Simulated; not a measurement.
# CoBr2, PBE: a self-consistent calculation at fixed positions

Program: an electronic-structure code (development build), plane waves with its own PAW datasets. The cell is a known structure type with other elements put in, then strained and with its atoms displaced. It was generated, and needn't be a real material.

## Input

Lengths are in Å, energies in eV and positions fractional. Keys for the starting density, mixing and convergence are left out.

```yaml
crystal:
  lattice:
    - [1.866505, 3.190451, 0.025291]
    - [-1.865228, 3.189714, 0.024613]
    - [-1.864541, 1.110223, 6.182665]
  atoms:
    - { symbol: Co, position: [0.038173, 0.034851, 0.999143] }
    - { symbol: Br, position: [0.209486, 0.492497, 0.748328] }
    - { symbol: Br, position: [0.830988, 0.52816, 0.256125] }
kpoints:
  mp_grid: { grid: [6, 6, 3], shift: [0.5, 0.5, 0.0] }
magnetization:
  spin_polarized: false
scf:
  occupations: { method: fermi_dirac }
  lower_state_search: "off"
hamiltonian:
  pseudopotentials: { kind: paw }
  xc: pbe
basis:
  ecutwfc: 420
```

## Result

- Free energy: -10692.4417 eV per cell, -3564.1472 eV per atom (its zero depends on the PAW datasets)
- Energy extrapolated to zero smearing: -10692.3508 eV per cell
- Valence electrons: 31
- k-points at the start of the run: 54
- Spin: not polarised

Electrons near each atom are the smooth valence density's integral over a sphere (radii in Å: Co 1.39, Br 1.40). The spheres may overlap, only waves up to 11 Å⁻¹ are summed, and the values aren't ionic charges.

| Atom | Electrons |
|---|---|
| Co 1 | 16.26 |
| Br 2 | 6.06 |
| Br 3 | 6.00 |

Long-wave Fourier components of the smooth valence density, as the integral over the cell of the density times exp(-iG·r), in electrons:

| h k l | d, Å | Re | Im |
|---|---|---|---|
| 0 0 1 | 6.174 | 15.3 | 0.09 |
| 1 0 0 | 3.178 | 14.8 | -3.35 |
| 0 1 1 | 3.177 | 13.4 | -2.80 |
| 1 1 0 | 3.135 | 8.60 | -5.12 |
| 0 0 2 | 3.087 | 6.77 | 0.31 |
| 1 0 -1 | 3.035 | 6.90 | -2.47 |
| 0 1 0 | 3.035 | 6.60 | -2.39 |
| 1 1 1 | 3.030 | 6.41 | -4.52 |
| 1 0 1 | 2.655 | 15.3 | -3.29 |
| 0 1 2 | 2.653 | 15.7 | -2.83 |
| 1 1 -1 | 2.608 | 14.0 | -5.87 |
| 1 1 2 | 2.436 | 11.8 | -5.23 |
| 0 1 -1 | 2.421 | 10.5 | -2.47 |
| 1 0 -2 | 2.421 | 9.59 | -2.65 |

This state isn't known to be the ground state. Spin polarisation was switched off, and a magnetic state may lie much lower.
